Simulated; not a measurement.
# ErO4Bi2Cl, a composed functional: a self-consistent calculation at fixed positions

Program: an electronic-structure code (development build), plane waves with its own PAW datasets. The cell matches entry 1526503 of the Crystallography Open Database, at 1.044 times its volume per atom.

## Input

Lengths are in Å, energies in eV and positions fractional. Keys for the starting density, mixing and convergence are left out.

```yaml
crystal:
  lattice:
    - [3.896377, 0.0, 0.0]
    - [0.0, 3.896377, 0.0]
    - [0.0, 0.0, 9.004278]
  atoms:
    - { symbol: Er, position: [0.0, 0.0, 0.0] }
    - { symbol: O, position: [0.5, 0.0, 0.848] }
    - { symbol: O, position: [0.0, 0.5, 0.848] }
    - { symbol: O, position: [0.5, 0.0, 0.152] }
    - { symbol: O, position: [0.0, 0.5, 0.152] }
    - { symbol: Bi, position: [0.5, 0.5, 0.7196] }
    - { symbol: Bi, position: [0.5, 0.5, 0.2804] }
    - { symbol: Cl, position: [0.0, 0.0, 0.5] }
kpoints:
  mp_grid: { grid: [5, 5, 2], shift: [0.0, 0.0, 0.5] }
magnetization:
  spin_polarized: false
scf:
  occupations: { method: fermi_dirac, width: 0.0194 }
  lower_state_search: "off"
hamiltonian:
  pseudopotentials: { kind: paw }
  xc:
    exchange: { pbe: { weight: 1.0, kappa: 0.592, mu: 0.1352 } }
    correlation: lda
basis:
  ecutwfc: 420
```

## Result

- Free energy: -40086.8180 eV per cell, -5010.8523 eV per atom (its zero depends on the PAW datasets)
- Energy extrapolated to zero smearing: -40086.7927 eV per cell
- Valence electrons: 83
- k-points at the start of the run: 6
- Spin: not polarised

Electrons near each atom are the smooth valence density's integral over a sphere (radii in Å: Er 1.40, O 0.95, Bi 1.40, Cl 1.28). The spheres may overlap, only waves up to 11 Å⁻¹ are summed, and the values aren't ionic charges.

| Atom | Electrons |
|---|---|
| Er 1 | 19.99 |
| O 2 | 5.67 |
| O 3 | 5.67 |
| O 4 | 5.67 |
| O 5 | 5.67 |
| Bi 6 | 12.69 |
| Bi 7 | 12.69 |
| Cl 8 | 6.20 |

Long-wave Fourier components of the smooth valence density, as its integral over the cell times exp(-iG·r), in electrons:

| h k l | d, Å | Re | Im |
|---|---|---|---|
| 0 0 1 | 9.004 | 22.5 | 0.00 |
| 0 0 2 | 4.502 | -4.15 | 0.00 |
| 0 1 0 | 3.896 | 1.93 | 0.00 |
| 1 0 0 | 3.896 | 1.93 | 0.00 |
| 0 1 1 | 3.576 | 15.3 | 0.00 |
| 0 1 -1 | 3.576 | 15.3 | 0.00 |
| 1 0 1 | 3.576 | 15.3 | 0.00 |
| 1 0 -1 | 3.576 | 15.3 | 0.00 |
| 0 0 3 | 3.001 | 2.08 | 0.00 |
| 0 1 2 | 2.946 | 32.1 | 0.00 |
| 0 1 -2 | 2.946 | 32.1 | 0.00 |
| 1 0 2 | 2.946 | 32.1 | 0.00 |
| 1 0 -2 | 2.946 | 32.1 | 0.00 |
| 1 1 0 | 2.755 | 14.0 | 0.00 |

This state isn't known to be the ground state.
